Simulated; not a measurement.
# NbSi2, r2SCAN: a self-consistent calculation at fixed positions

Program: an electronic-structure code (development build), plane waves with its own PAW datasets. The cell is a known structure type with other elements put in, at an estimated volume. It was generated, and needn't be a real material.

## Input

Lengths are in Å, energies in eV and positions fractional. Keys for the starting density, mixing and convergence are left out.

```yaml
crystal:
  lattice:
    - [3.621774, 0.0, 0.0]
    - [-1.810887, 3.136551, 0.0]
    - [0.0, 0.0, 3.858491]
  atoms:
    - { symbol: Nb, position: [0.0, 0.0, 0.0] }
    - { symbol: Si, position: [0.3333, 0.6667, 0.5] }
    - { symbol: Si, position: [0.6666, 0.3333, 0.5] }
kpoints:
  mp_grid: { grid: [6, 6, 5], shift: [0.0, 0.0, 0.0] }
magnetization:
  spin_polarized: false
scf:
  occupations: { method: fermi_dirac, width: 0.0153 }
  lower_state_search: "off"
hamiltonian:
  pseudopotentials: { kind: paw }
  xc: r2scan
basis:
  ecutwfc: 500
```

## Result

- Free energy: -5839.9500 eV per cell, -1946.6500 eV per atom (its zero depends on the PAW datasets)
- Energy extrapolated to zero smearing: -5839.9477 eV per cell
- Valence electrons: 21
- k-points at the start of the run: 39
- Spin: not polarised

Electrons near each atom are the smooth valence density's integral over a sphere (radii in Å: Nb 1.40, Si 1.40). The spheres may overlap, only waves up to 11 Å⁻¹ are summed, and the values aren't ionic charges.

| Atom | Electrons |
|---|---|
| Nb 1 | 11.31 |
| Si 2 | 4.41 |
| Si 3 | 4.41 |

Long-wave Fourier components of the smooth valence density, as its integral over the cell times exp(-iG·r), in electrons:

| h k l | d, Å | Re | Im |
|---|---|---|---|
| 0 0 1 | 3.858 | 4.72 | 0.00 |
| 0 1 0 | 3.137 | 5.85 | 0.00 |
| 1 0 0 | 3.136 | 5.85 | 0.00 |
| 1 -1 0 | 3.136 | 5.85 | 0.00 |
| 0 1 1 | 2.434 | 5.64 | 0.00 |
| 0 1 -1 | 2.434 | 5.64 | 0.00 |
| 1 0 1 | 2.434 | 5.64 | 0.00 |
| 1 0 -1 | 2.434 | 5.64 | 0.00 |
| 1 -1 1 | 2.434 | 5.64 | 0.00 |
| 1 -1 -1 | 2.434 | 5.64 | 0.00 |
| 0 0 2 | 1.929 | 3.42 | 0.00 |
| 1 1 0 | 1.811 | 2.68 | 0.00 |
| 1 -2 0 | 1.811 | 2.68 | 0.00 |
| 2 -1 0 | 1.811 | 2.68 | 0.00 |

This state isn't known to be the ground state.
